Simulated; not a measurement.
# Os4La4Mg2, PBE: a self-consistent calculation at fixed positions

Program: an electronic-structure code (development build), plane waves with its own PAW datasets. The cell is a known structure type with other elements put in, then strained and with its atoms displaced. It was generated, and needn't be a real material.

## Input

Lengths are in Å, energies in eV and positions fractional. Keys for the starting density, mixing and convergence are left out.

```yaml
crystal:
  lattice:
    - [8.15727, -0.049016, 0.070976]
    - [-0.049016, 8.171447, -0.088283]
    - [0.035512, -0.044171, 4.061397]
  atoms:
    - { symbol: Os, position: [0.399835, 0.883996, 0.017228] }
    - { symbol: Os, position: [0.109841, 0.376368, 0.980351] }
    - { symbol: Os, position: [0.617072, 0.115735, 0.005416] }
    - { symbol: Os, position: [0.888617, 0.612456, 0.017618] }
    - { symbol: La, position: [0.169635, 0.667879, 0.518733] }
    - { symbol: La, position: [0.323334, 0.165376, 0.513338] }
    - { symbol: La, position: [0.834614, 0.334342, 0.532863] }
    - { symbol: La, position: [0.678238, 0.818524, 0.517671] }
    - { symbol: Mg, position: [0.995471, 0.001326, 0.998941] }
    - { symbol: Mg, position: [0.491916, 0.499392, 0.000888] }
kpoints:
  mp_grid: { grid: [3, 3, 5], shift: [0.5, 0.5, 0.0] }
magnetization:
  spin_polarized: false
scf:
  occupations: { method: fermi_dirac }
  lower_state_search: "off"
hamiltonian:
  pseudopotentials: { kind: paw }
  xc: pbe
basis:
  ecutwfc: 420
```

## Result

- Free energy: -74383.9223 eV per cell, -7438.3922 eV per atom (its zero depends on the PAW datasets)
- Energy extrapolated to zero smearing: -74383.6833 eV per cell
- Valence electrons: 128
- k-points at the start of the run: 23
- Spin: not polarised

Electrons near each atom are the smooth valence density's integral over a sphere (radii in Å: Os 1.40, La 1.40, Mg 1.40). The spheres may overlap, only waves up to 11 Å⁻¹ are summed, and the values aren't ionic charges.

| Atom | Electrons |
|---|---|
| Os 1 | 14.68 |
| Os 2 | 14.71 |
| Os 3 | 14.66 |
| Os 4 | 14.72 |
| La 5 | 8.24 |
| La 6 | 8.24 |
| La 7 | 8.29 |
| La 8 | 8.25 |
| Mg 9 | 8.79 |
| Mg 10 | 8.78 |

Long-wave Fourier components of the smooth valence density, as its integral over the cell times exp(-iG·r), in electrons:

| h k l | d, Å | Re | Im |
|---|---|---|---|
| 0 1 0 | 8.170 | -0.42 | -0.36 |
| 1 0 0 | 8.156 | 0.85 | 1.05 |
| 1 -1 0 | 5.806 | -20.0 | 1.91 |
| 1 1 0 | 5.738 | -22.0 | -1.12 |
| 0 2 0 | 4.085 | 7.54 | -0.54 |
| 2 0 0 | 4.078 | 11.2 | 1.06 |
| 0 0 1 | 4.060 | 38.4 | 1.70 |
| 1 -2 0 | 3.670 | -12.0 | 0.57 |
| 0 1 -1 | 3.667 | -1.92 | 0.53 |
| 2 -1 0 | 3.666 | 13.2 | -1.67 |
| 1 0 1 | 3.660 | -0.07 | 2.81 |
| 1 2 0 | 3.635 | 11.0 | -0.03 |
| 2 1 0 | 3.632 | -12.9 | -0.24 |
| 1 0 -1 | 3.610 | -1.35 | -0.90 |

This state isn't known to be the ground state.
